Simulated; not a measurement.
# Li3LaTl2, PBE: a self-consistent calculation at fixed positions

Program: an electronic-structure code (development build), plane waves with its own PAW datasets. The cell is a known structure type with other elements put in, then strained and with its atoms displaced. It was generated, and needn't be a real material.

## Input

Lengths are in Å, energies in eV and positions fractional. Keys for the starting density, mixing and convergence are left out.

```yaml
crystal:
  lattice:
    - [2.082241, 4.146918, -0.224398]
    - [-2.211541, 4.221569, -0.039986]
    - [-0.292624, -0.242212, 7.4137]
  atoms:
    - { symbol: Li, position: [0.31673, 0.343362, 0.660205] }
    - { symbol: Li, position: [0.659161, 0.673282, 0.348146] }
    - { symbol: Li, position: [0.004463, 0.018551, 0.501714] }
    - { symbol: La, position: [0.992141, 0.983945, 0.007931] }
    - { symbol: Tl, position: [0.34834, 0.313544, 0.249324] }
    - { symbol: Tl, position: [0.686341, 0.627682, 0.747334] }
kpoints:
  mp_grid: { grid: [5, 5, 3], shift: [0.0, 0.5, 0.0] }
magnetization:
  spin_polarized: false
scf:
  occupations: { method: fermi_dirac }
  lower_state_search: "off"
hamiltonian:
  pseudopotentials: { kind: paw }
  xc: pbe
basis:
  ecutwfc: 420
```

## Result

- Free energy: -29753.6693 eV per cell, -4958.9449 eV per atom (its zero depends on the PAW datasets)
- Energy extrapolated to zero smearing: -29753.6056 eV per cell
- Valence electrons: 46
- k-points at the start of the run: 38
- Spin: not polarised

Electrons near each atom are the smooth valence density's integral over a sphere (radii in Å: Li 1.40, La 1.40, Tl 1.40). The spheres may overlap, only waves up to 11 Å⁻¹ are summed, and the values aren't ionic charges.

| Atom | Electrons |
|---|---|
| Li 1 | 2.80 |
| Li 2 | 2.80 |
| Li 3 | 2.62 |
| La 4 | 8.23 |
| Tl 5 | 11.44 |
| Tl 6 | 11.42 |

Long-wave Fourier components of the smooth valence density, as its integral over the cell times exp(-iG·r), in electrons:

| h k l | d, Å | Re | Im |
|---|---|---|---|
| 0 0 1 | 7.382 | 3.24 | -0.35 |
| 1 1 0 | 4.176 | -2.41 | -0.09 |
| 0 1 0 | 3.868 | -3.86 | -1.32 |
| 1 0 0 | 3.754 | -2.64 | 0.97 |
| 1 1 -1 | 3.742 | -7.51 | 0.60 |
| 0 0 2 | 3.691 | -11.0 | -0.85 |
| 1 1 1 | 3.535 | 15.6 | 2.06 |
| 1 0 -1 | 3.495 | 15.0 | -1.36 |
| 0 1 1 | 3.491 | -6.06 | -2.40 |
| 0 1 -1 | 3.364 | 13.7 | 3.22 |
| 1 0 1 | 3.215 | -6.50 | 1.54 |
| 1 1 -2 | 2.861 | 9.23 | 0.85 |
| 1 0 -2 | 2.780 | 14.6 | 0.17 |
| 0 1 2 | 2.732 | 9.68 | 1.40 |

This state isn't known to be the ground state.
